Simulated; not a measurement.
# Se2Cu2, PBEsol with spin-orbit coupling: a self-consistent calculation at fixed positions

Program: an electronic-structure code (development build), plane waves with its own PAW datasets. The cell is a known structure type with other elements put in, at an estimated volume. It was generated, and needn't be a real material.

## Input

Lengths are in Å, energies in eV and positions fractional. Keys for the starting density, mixing and convergence are left out.

```yaml
crystal:
  lattice:
    - [1.74301346, 3.01898755, 0.0]
    - [-1.74301346, 3.01898755, 0.0]
    - [0.0, 0.0, 5.8457989]
  atoms:
    - { symbol: Se, position: [0.0, 0.0, 0.0] }
    - { symbol: Se, position: [0.0, 0.0, 0.5] }
    - { symbol: Cu, position: [0.3333, 0.3334, 0.25], spin: 1, spin_axis: [0.0, 0.0, 1.0] }
    - { symbol: Cu, position: [0.6666, 0.6667, 0.75], spin: 1, spin_axis: [0.0, 0.0, 1.0] }
kpoints:
  mp_grid: { grid: [6, 6, 3], shift: [0.0, 0.0, 0.5] }
magnetization:
  noncollinear: true
  spin_orbit: true
scf:
  occupations: { method: gaussian, width: 0.0817 }
hamiltonian:
  pseudopotentials: { kind: paw_fr }
  xc: pbesol
basis:
  ecutwfc: 420
```

## Result

- Free energy: -24026.5998 eV per cell, -6006.6499 eV per atom (its zero depends on the PAW datasets)
- Energy extrapolated to zero smearing: -24026.5950 eV per cell
- Valence electrons: 70
- k-points at the start of the run: 42
- Spin: spinor wavefunctions, with every site's spin moment under 0.01 μB

Electrons near each atom are the smooth valence density's integral over a sphere (radii in Å: Se 1.40, Cu 1.40). The spheres may overlap, only waves up to 11 Å⁻¹ are summed, and the values aren't ionic charges.

| Atom | Electrons |
|---|---|
| Se 1 | 15.20 |
| Se 2 | 15.20 |
| Cu 3 | 18.69 |
| Cu 4 | 18.69 |

Long-wave Fourier components of the smooth valence density, as its integral over the cell times exp(-iG·r), in electrons:

| h k l | d, Å | Re | Im |
|---|---|---|---|
| 0 1 0 | 3.019 | 7.17 | 0.00 |
| 1 0 0 | 3.019 | 7.17 | 0.00 |
| 1 1 0 | 3.019 | 7.18 | 0.00 |
| 0 0 2 | 2.923 | -7.30 | 0.00 |
| 0 1 1 | 2.682 | -23.8 | 0.01 |
| 0 1 -1 | 2.682 | 23.8 | -0.01 |
| 1 0 1 | 2.682 | -23.8 | -0.01 |
| 1 0 -1 | 2.682 | 23.8 | 0.01 |
| 1 1 1 | 2.682 | 23.8 | 0.00 |
| 1 1 -1 | 2.682 | -23.8 | 0.00 |
| 0 1 2 | 2.100 | 28.1 | 0.00 |
| 0 1 -2 | 2.100 | 28.1 | 0.00 |
| 1 0 2 | 2.100 | 28.1 | 0.00 |
| 1 0 -2 | 2.100 | 28.1 | 0.00 |

This state isn't known to be the ground state.
